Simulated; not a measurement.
# Rb4Hf2S6, r2SCAN: a self-consistent calculation at fixed positions

Program: an electronic-structure code (development build), plane waves with its own PAW datasets. The cell is a known structure type with other elements put in, then strained and with its atoms displaced. It was generated, and needn't be a real material.

## Input

Lengths are in Å, energies in eV and positions fractional. Keys for the starting density, mixing and convergence are left out.

```yaml
crystal:
  lattice:
    - [8.297944, -0.00295, 0.01491]
    - [-0.001404, 3.944985, -0.0017]
    - [-1.379488, -0.004117, 10.719566]
  atoms:
    - { symbol: Rb, position: [0.036345, 0.190384, 0.66718] }
    - { symbol: Rb, position: [0.981551, 0.781684, 0.349356] }
    - { symbol: Rb, position: [0.771529, 0.32242, 0.019065] }
    - { symbol: Rb, position: [0.227996, 0.626938, 0.997971] }
    - { symbol: Hf, position: [0.408601, 0.290709, 0.297798] }
    - { symbol: Hf, position: [0.612903, 0.726762, 0.653438] }
    - { symbol: S, position: [0.110638, 0.250738, 0.185653] }
    - { symbol: S, position: [0.843982, 0.807579, 0.823013] }
    - { symbol: S, position: [0.46246, 0.300555, 0.778635] }
    - { symbol: S, position: [0.51749, 0.733977, 0.222723] }
    - { symbol: S, position: [0.706205, 0.27248, 0.52408] }
    - { symbol: S, position: [0.318607, 0.775279, 0.490645] }
kpoints:
  mp_grid: { grid: [3, 5, 2], shift: [0.5, 0.5, 0.0] }
magnetization:
  spin_polarized: false
scf:
  occupations: { method: fermi_dirac, width: 0.0198 }
  lower_state_search: "off"
hamiltonian:
  pseudopotentials: { kind: paw }
  xc: r2scan
basis:
  ecutwfc: 500
```

## Result

- Free energy: -50029.3291 eV per cell, -4169.1108 eV per atom (its zero depends on the PAW datasets)
- Energy extrapolated to zero smearing: -50029.3291 eV per cell
- Valence electrons: 124
- k-points at the start of the run: 16
- Spin: not polarised

Electrons near each atom are the smooth valence density's integral over a sphere (radii in Å: Rb 1.40, Hf 1.40, S 1.32). The spheres may overlap, only waves up to 11 Å⁻¹ are summed, and the values aren't ionic charges.

| Atom | Electrons |
|---|---|
| Rb 1 | 7.51 |
| Rb 2 | 7.53 |
| Rb 3 | 7.51 |
| Rb 4 | 7.52 |
| Hf 5 | 23.90 |
| Hf 6 | 23.72 |
| S 7 | 5.41 |
| S 8 | 5.42 |
| S 9 | 5.28 |
| S 10 | 5.66 |
| S 11 | 5.41 |
| S 12 | 5.23 |

Long-wave Fourier components of the smooth valence density, as its integral over the cell times exp(-iG·r), in electrons:

| h k l | d, Å | Re | Im |
|---|---|---|---|
| 0 0 1 | 10.722 | -18.6 | -3.17 |
| 1 0 0 | 8.232 | -28.3 | 2.34 |
| 1 0 -1 | 6.967 | 43.1 | -7.49 |
| 1 0 1 | 6.165 | -13.0 | -1.14 |
| 0 0 2 | 5.361 | -24.4 | -9.38 |
| 1 0 -2 | 4.776 | 1.97 | 0.36 |
| 1 0 2 | 4.254 | 33.6 | 9.99 |
| 2 0 0 | 4.116 | 11.6 | -1.01 |
| 2 0 -1 | 4.015 | -41.9 | 13.1 |
| 0 1 0 | 3.945 | -11.5 | -0.40 |
| 0 1 -1 | 3.703 | 20.3 | -10.6 |
| 0 1 1 | 3.701 | -28.8 | -3.06 |
| 2 0 1 | 3.690 | 14.3 | -1.73 |
| 0 0 3 | 3.574 | 36.4 | 14.9 |

This state isn't known to be the ground state.
